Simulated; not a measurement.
# La2Zn8, r2SCAN: a self-consistent calculation at fixed positions

Program: an electronic-structure code (development build), plane waves with its own PAW datasets. The cell is strained, with displaced atoms. It was generated, and needn't be a real material.

## Input

Lengths are in Å, energies in eV and positions fractional. Keys for the starting density, mixing and convergence are left out.

```yaml
crystal:
  lattice:
    - [3.274385, 5.046171, 0.041118]
    - [3.35992, -5.098759, -0.089468]
    - [0.046688, -0.077525, -6.079668]
  atoms:
    - { symbol: La, position: [0.725638, 0.278234, 0.730025] }
    - { symbol: La, position: [0.256735, 0.728162, 0.261929] }
    - { symbol: Zn, position: [0.155858, 0.847203, 0.739968] }
    - { symbol: Zn, position: [0.843768, 0.14995, 0.23881] }
    - { symbol: Zn, position: [0.398942, 0.614821, 0.753455] }
    - { symbol: Zn, position: [0.609734, 0.386069, 0.247718] }
    - { symbol: Zn, position: [0.219558, 0.209038, 0.003868] }
    - { symbol: Zn, position: [0.786668, 0.786533, 0.50003] }
    - { symbol: Zn, position: [0.780602, 0.799697, 0.983214] }
    - { symbol: Zn, position: [0.205575, 0.204346, 0.491891] }
kpoints:
  mp_grid: { grid: [3, 3, 3], shift: [0.0, 0.0, 0.0] }
magnetization:
  spin_polarized: false
scf:
  occupations: { method: gaussian, width: 0.0187 }
  lower_state_search: "off"
hamiltonian:
  pseudopotentials: { kind: paw }
  xc: r2scan
basis:
  ecutwfc: 500
```

## Result

- Free energy: -39138.0114 eV per cell, -3913.8011 eV per atom (its zero depends on the PAW datasets)
- Energy extrapolated to zero smearing: -39138.0110 eV per cell
- Valence electrons: 118
- k-points at the start of the run: 14
- Spin: not polarised

Electrons near each atom are the smooth valence density's integral over a sphere (radii in Å: La 1.40, Zn 1.40). The spheres may overlap, only waves up to 11 Å⁻¹ are summed, and the values aren't ionic charges.

| Atom | Electrons |
|---|---|
| La 1 | 8.12 |
| La 2 | 8.10 |
| Zn 3 | 11.48 |
| Zn 4 | 11.47 |
| Zn 5 | 11.31 |
| Zn 6 | 11.30 |
| Zn 7 | 11.25 |
| Zn 8 | 11.31 |
| Zn 9 | 11.25 |
| Zn 10 | 11.29 |

Long-wave Fourier components of the smooth valence density, as its integral over the cell times exp(-iG·r), in electrons:

| h k l | d, Å | Re | Im |
|---|---|---|---|
| 0 0 1 | 6.078 | -1.26 | 0.29 |
| 0 1 0 | 5.593 | 5.33 | 0.19 |
| 1 0 0 | 5.511 | 2.97 | 0.52 |
| 1 -1 0 | 5.071 | 24.0 | -0.66 |
| 0 1 1 | 4.170 | -18.1 | -1.32 |
| 1 0 -1 | 4.086 | -15.9 | 1.53 |
| 1 0 1 | 4.079 | 13.3 | -0.39 |
| 0 1 -1 | 4.062 | 19.1 | -0.85 |
| 1 -1 -1 | 3.943 | -0.88 | 1.19 |
| 1 -1 1 | 3.846 | 2.83 | 2.86 |
| 1 1 0 | 3.317 | 13.4 | -0.41 |
| 0 0 2 | 3.039 | -7.74 | -0.28 |
| 1 -2 0 | 3.032 | 5.92 | 0.59 |
| 2 -1 0 | 2.993 | -0.30 | 0.19 |

This state isn't known to be the ground state.
